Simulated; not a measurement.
# La2Ge2C2, r2SCAN: a self-consistent calculation at fixed positions

Program: an electronic-structure code (development build), plane waves with its own PAW datasets. The cell is a known structure type with other elements put in, then strained and with its atoms displaced. It was generated, and needn't be a real material.

## Input

Lengths are in Å, energies in eV and positions fractional. Keys for the starting density, mixing and convergence are left out.

```yaml
crystal:
  lattice:
    - [0.036132, 4.2301, -0.033231]
    - [4.31214, 0.036132, 0.060758]
    - [2.070247, 2.189936, -7.359868]
  atoms:
    - { symbol: La, position: [0.048784, 0.009118, 0.996086] }
    - { symbol: La, position: [0.758261, 0.28506, 0.498478] }
    - { symbol: Ge, position: [0.408799, 0.44422, 0.184333] }
    - { symbol: Ge, position: [0.153931, 0.664002, 0.687005] }
    - { symbol: C, position: [0.565812, 0.531692, 0.846817] }
    - { symbol: C, position: [0.266586, 0.813924, 0.337967] }
kpoints:
  mp_grid: { grid: [5, 4, 3], shift: [0.5, 0.0, 0.0] }
magnetization:
  spin_polarized: false
scf:
  occupations: { method: cold, width: 0.0625 }
  lower_state_search: "off"
hamiltonian:
  pseudopotentials: { kind: paw }
  xc: r2scan
basis:
  ecutwfc: 500
```

## Result

- Free energy: -21636.3165 eV per cell, -3606.0527 eV per atom (its zero depends on the PAW datasets)
- Energy extrapolated to zero smearing: -21636.3170 eV per cell
- Valence electrons: 58
- k-points at the start of the run: 31
- Spin: not polarised

Electrons near each atom are the smooth valence density's integral over a sphere (radii in Å: La 1.40, Ge 1.40, C 1.06). The spheres may overlap, only waves up to 11 Å⁻¹ are summed, and the values aren't ionic charges.

| Atom | Electrons |
|---|---|
| La 1 | 8.13 |
| La 2 | 8.11 |
| Ge 3 | 12.92 |
| Ge 4 | 12.86 |
| C 5 | 3.28 |
| C 6 | 3.30 |

Long-wave Fourier components of the smooth valence density, as its integral over the cell times exp(-iG·r), in electrons:

| h k l | d, Å | Re | Im |
|---|---|---|---|
| 0 0 1 | 7.371 | 0.37 | 0.10 |
| 0 1 0 | 4.169 | -13.5 | 2.85 |
| 0 1 1 | 4.106 | -7.55 | 0.24 |
| 1 0 1 | 4.082 | -2.70 | 8.23 |
| 1 0 0 | 4.048 | -0.07 | -13.0 |
| 0 0 2 | 3.685 | -6.56 | -9.98 |
| 0 1 -1 | 3.287 | 11.4 | -2.72 |
| 1 0 2 | 3.231 | -1.64 | 13.2 |
| 0 1 2 | 3.196 | 14.8 | 0.06 |
| 1 0 -1 | 3.180 | -2.72 | -14.1 |
| 1 1 1 | 3.045 | -0.19 | -2.59 |
| 1 -1 0 | 2.993 | -0.23 | -1.32 |
| 1 1 0 | 2.823 | 19.8 | 11.4 |
| 1 1 2 | 2.806 | 12.3 | -15.5 |

This state isn't known to be the ground state.
